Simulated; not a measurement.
# Bi2O9SrTa2, a composed functional: a self-consistent calculation at fixed positions

Program: an electronic-structure code (development build), plane waves with its own PAW datasets. The cell is strained, with displaced atoms. It was generated, and needn't be a real material.

## Input

Lengths are in Å, energies in eV and positions fractional. Keys for the starting density, mixing and convergence are left out.

```yaml
crystal:
  lattice:
    - [-1.97458247, 2.08688632, 12.69463856]
    - [1.96863757, -1.83925793, 12.65503224]
    - [1.98286422, 1.84753968, -12.65596079]
  atoms:
    - { symbol: Bi, position: [0.19511896, 0.20565996, 0.99756957] }
    - { symbol: Bi, position: [0.79846878, 0.81407133, 0.01203916] }
    - { symbol: O, position: [0.48913966, 0.50455479, 0.99545387] }
    - { symbol: O, position: [0.34112539, 0.35786621, 0.00223582] }
    - { symbol: O, position: [0.66700312, 0.64970472, 0.0108996] }
    - { symbol: Sr, position: [0.01288331, 0.98969238, 0.0012443] }
    - { symbol: O, position: [0.74423367, 0.24109238, 0.48444318] }
    - { symbol: O, position: [0.24668351, 0.74815735, 0.49251462] }
    - { symbol: O, position: [0.58311242, 0.06438426, 0.49228715] }
    - { symbol: O, position: [0.06571572, 0.57956595, 0.49129579] }
    - { symbol: O, position: [0.42930686, 0.91097231, 0.49447421] }
    - { symbol: O, position: [0.9270636, 0.42713886, 0.50500307] }
    - { symbol: Ta, position: [0.40571812, 0.41779818, 0.99768026] }
    - { symbol: Ta, position: [0.57208393, 0.58326555, 0.98340293] }
kpoints:
  mp_grid: { grid: [5, 5, 6], shift: [0.5, 0.5, 0.0] }
magnetization:
  spin_polarized: false
scf:
  occupations: { method: fermi_dirac }
  lower_state_search: "off"
hamiltonian:
  pseudopotentials: { kind: paw }
  xc: { exchange: { slater: 0.15, rpw86: 0.85 }, correlation: lyp }
basis:
  ecutwfc: 420
```

## Result

- Free energy: -53341.1875 eV per cell, -3810.0848 eV per atom (its zero depends on the PAW datasets)
- Energy extrapolated to zero smearing: -53341.1774 eV per cell
- Valence electrons: 120
- k-points at the start of the run: 76
- Spin: not polarised

Electrons near each atom are the smooth valence density's integral over a sphere (radii in Å: Bi 1.40, O 0.95, Sr 1.40, Ta 1.40). The spheres may overlap, only waves up to 11 Å⁻¹ are summed, and the values aren't ionic charges.

| Atom | Electrons |
|---|---|
| Bi 1 | 12.52 |
| Bi 2 | 12.53 |
| O 3 | 5.72 |
| O 4 | 5.96 |
| O 5 | 5.86 |
| Sr 6 | 8.04 |
| O 7 | 5.66 |
| O 8 | 5.66 |
| O 9 | 5.81 |
| O 10 | 5.82 |
| O 11 | 5.81 |
| O 12 | 5.81 |
| Ta 13 | 12.68 |
| Ta 14 | 12.40 |

Long-wave Fourier components of the smooth valence density, as the integral over the cell of the density times exp(-iG·r), in electrons:

| h k l | d, Å | Re | Im |
|---|---|---|---|
| 1 1 -1 | 12.673 | 1.46 | 0.40 |
| 2 2 -2 | 6.337 | 4.19 | -0.31 |
| 3 3 -3 | 4.224 | -21.6 | -0.04 |
| 1 0 -1 | 3.905 | -13.5 | -1.46 |
| 0 1 0 | 3.904 | -13.0 | 1.27 |
| 1 0 0 | 3.899 | -12.3 | -1.01 |
| 0 1 -1 | 3.876 | -13.9 | 0.69 |
| 2 1 -1 | 3.593 | -3.13 | -1.26 |
| 2 1 -2 | 3.580 | -2.87 | -1.26 |
| 1 2 -1 | 3.579 | -4.76 | 1.30 |
| 1 2 -2 | 3.540 | -3.39 | 1.16 |
| 4 4 -4 | 3.168 | -11.1 | 0.43 |
| 3 2 -2 | 3.138 | 27.6 | -0.23 |
| 3 2 -3 | 3.117 | 27.2 | 0.56 |

This state isn't known to be the ground state.
